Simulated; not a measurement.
# Co2V2N2, a composed functional: a self-consistent calculation at fixed positions

Program: an electronic-structure code (development build), plane waves with its own PAW datasets. The cell is a known structure type with other elements put in, at an estimated volume. It was generated, and needn't be a real material.

## Input

Lengths are in Å, energies in eV and positions fractional. Keys for the starting density, mixing and convergence are left out.

```yaml
crystal:
  lattice:
    - [2.83722946, 0.0, 0.0]
    - [0.0, 2.83722946, 0.0]
    - [0.0, 0.0, 7.18285952]
  atoms:
    - { symbol: Co, position: [0.0, 0.5, 0.9], spin: 3.0 }
    - { symbol: Co, position: [0.5, 0.0, 0.1], spin: -3.0 }
    - { symbol: V, position: [0.0, 0.5, 0.335], spin: 2.0 }
    - { symbol: V, position: [0.5, 0.0, 0.665], spin: -2.0 }
    - { symbol: "N", position: [0.0, 0.5, 0.617] }
    - { symbol: "N", position: [0.5, 0.0, 0.383] }
kpoints:
  mp_grid: { grid: [6, 6, 3], shift: [0, 0, 0] }
magnetization:
  spin_polarized: true
scf:
  occupations: { method: fermi_dirac }
hamiltonian:
  pseudopotentials: { kind: paw }
  xc:
    exchange: hjs_pbesol
    correlation: pbesol
    exx: { coeff: 0.305, omega: 0.227 }
basis:
  ecutwfc: 420
```

## Result

- Free energy: -16756.5723 eV per cell, -2792.7620 eV per atom (its zero depends on the PAW datasets)
- Energy extrapolated to zero smearing: -16756.5572 eV per cell
- Valence electrons: 70
- k-points at the start of the run: 20
- Spin: collinear
- Total spin moment of the cell: about -0.9 μB

Electrons near each atom are the smooth valence density's integral over a sphere (radii in Å: Co 1.39, V 1.40, N 1.02). The spheres may overlap, only waves up to 11 Å⁻¹ are summed, and the values aren't ionic charges. The spin moments are the program's own, from other spheres that don't overlap.

| Atom | Electrons | Spin moment, μB |
|---|---|---|
| Co 1 | 16.88 | -2.13 |
| Co 2 | 16.96 | -1.88 |
| V 3 | 13.12 | 1.09 |
| V 4 | 13.15 | 1.34 |
| N 5 | 5.15 | -0.07 |
| N 6 | 5.14 | -0.06 |

Long-wave Fourier components of the smooth valence density, as its integral over the cell times exp(-iG·r), in electrons:

| h k l | d, Å | Re | Im |
|---|---|---|---|
| 0 0 1 | 7.183 | 6.91 | 0.00 |
| 0 0 2 | 3.591 | 0.34 | -0.03 |
| 0 1 0 | 2.837 | 0.08 | 0.00 |
| 1 0 0 | 2.837 | -0.11 | 0.00 |
| 0 1 1 | 2.639 | 0.05 | -4.88 |
| 0 1 -1 | 2.639 | 0.05 | 4.88 |
| 1 0 1 | 2.639 | -0.02 | 4.86 |
| 1 0 -1 | 2.639 | -0.02 | -4.86 |
| 0 0 3 | 2.394 | 10.1 | 0.03 |
| 0 1 2 | 2.226 | 0.01 | -26.0 |
| 0 1 -2 | 2.226 | 0.01 | 26.0 |
| 1 0 2 | 2.226 | 0.01 | 26.0 |
| 1 0 -2 | 2.226 | 0.01 | -26.0 |
| 1 1 0 | 2.006 | -34.7 | 0.00 |

This state isn't known to be the ground state.
